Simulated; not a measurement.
# Cd2Se2, r2SCAN: a self-consistent calculation at fixed positions

Program: an electronic-structure code (development build), plane waves with its own PAW datasets. The cell is strained, with displaced atoms. It was generated, and needn't be a real material.

## Input

Lengths are in Å, energies in eV and positions fractional. Keys for the starting density, mixing and convergence are left out.

```yaml
crystal:
  lattice:
    - [2.151739, 3.711632, -0.066452]
    - [-2.090492, 3.676272, -0.038625]
    - [-0.045414, -0.099007, 7.035965]
  atoms:
    - { symbol: Cd, position: [0.653537, 0.68335, 0.003086] }
    - { symbol: Cd, position: [0.326943, 0.352603, 0.490717] }
    - { symbol: Se, position: [0.661735, 0.67821, 0.378386] }
    - { symbol: Se, position: [0.334145, 0.32326, 0.871458] }
kpoints:
  mp_grid: { grid: [5, 5, 3], shift: [0.5, 0.0, 0.0] }
magnetization:
  spin_polarized: false
scf:
  occupations: { method: fermi_dirac }
  lower_state_search: "off"
hamiltonian:
  pseudopotentials: { kind: paw }
  xc: r2scan
basis:
  ecutwfc: 500
```

## Result

- Free energy: -27495.5610 eV per cell, -6873.8902 eV per atom (its zero depends on the PAW datasets)
- Energy extrapolated to zero smearing: -27495.5610 eV per cell
- Valence electrons: 72
- k-points at the start of the run: 38
- Spin: not polarised

Electrons near each atom are the smooth valence density's integral over a sphere (radii in Å: Cd 1.40, Se 1.40). The spheres may overlap, only waves up to 11 Å⁻¹ are summed, and the values aren't ionic charges.

| Atom | Electrons |
|---|---|
| Cd 1 | 18.77 |
| Cd 2 | 18.79 |
| Se 3 | 15.19 |
| Se 4 | 15.15 |

Long-wave Fourier components of the smooth valence density, as its integral over the cell times exp(-iG·r), in electrons:

| h k l | d, Å | Re | Im |
|---|---|---|---|
| 0 0 1 | 7.033 | -0.41 | -0.95 |
| 1 0 0 | 3.704 | -28.4 | -1.12 |
| 1 1 0 | 3.692 | -27.7 | 0.63 |
| 0 1 0 | 3.652 | -25.9 | 1.76 |
| 0 0 2 | 3.517 | 29.4 | 25.1 |
| 1 0 -1 | 3.312 | -14.7 | 9.76 |
| 1 1 -1 | 3.308 | 12.0 | -11.5 |
| 0 1 -1 | 3.245 | -11.3 | 9.22 |
| 1 0 1 | 3.244 | 12.3 | 10.7 |
| 0 1 1 | 3.237 | 17.0 | 9.99 |
| 1 1 1 | 3.232 | -14.3 | -11.0 |
| 1 1 -2 | 2.583 | -9.79 | 10.8 |
| 1 0 -2 | 2.583 | -14.2 | 10.5 |
| 0 1 -2 | 2.537 | -13.4 | 11.3 |

This state isn't known to be the ground state.
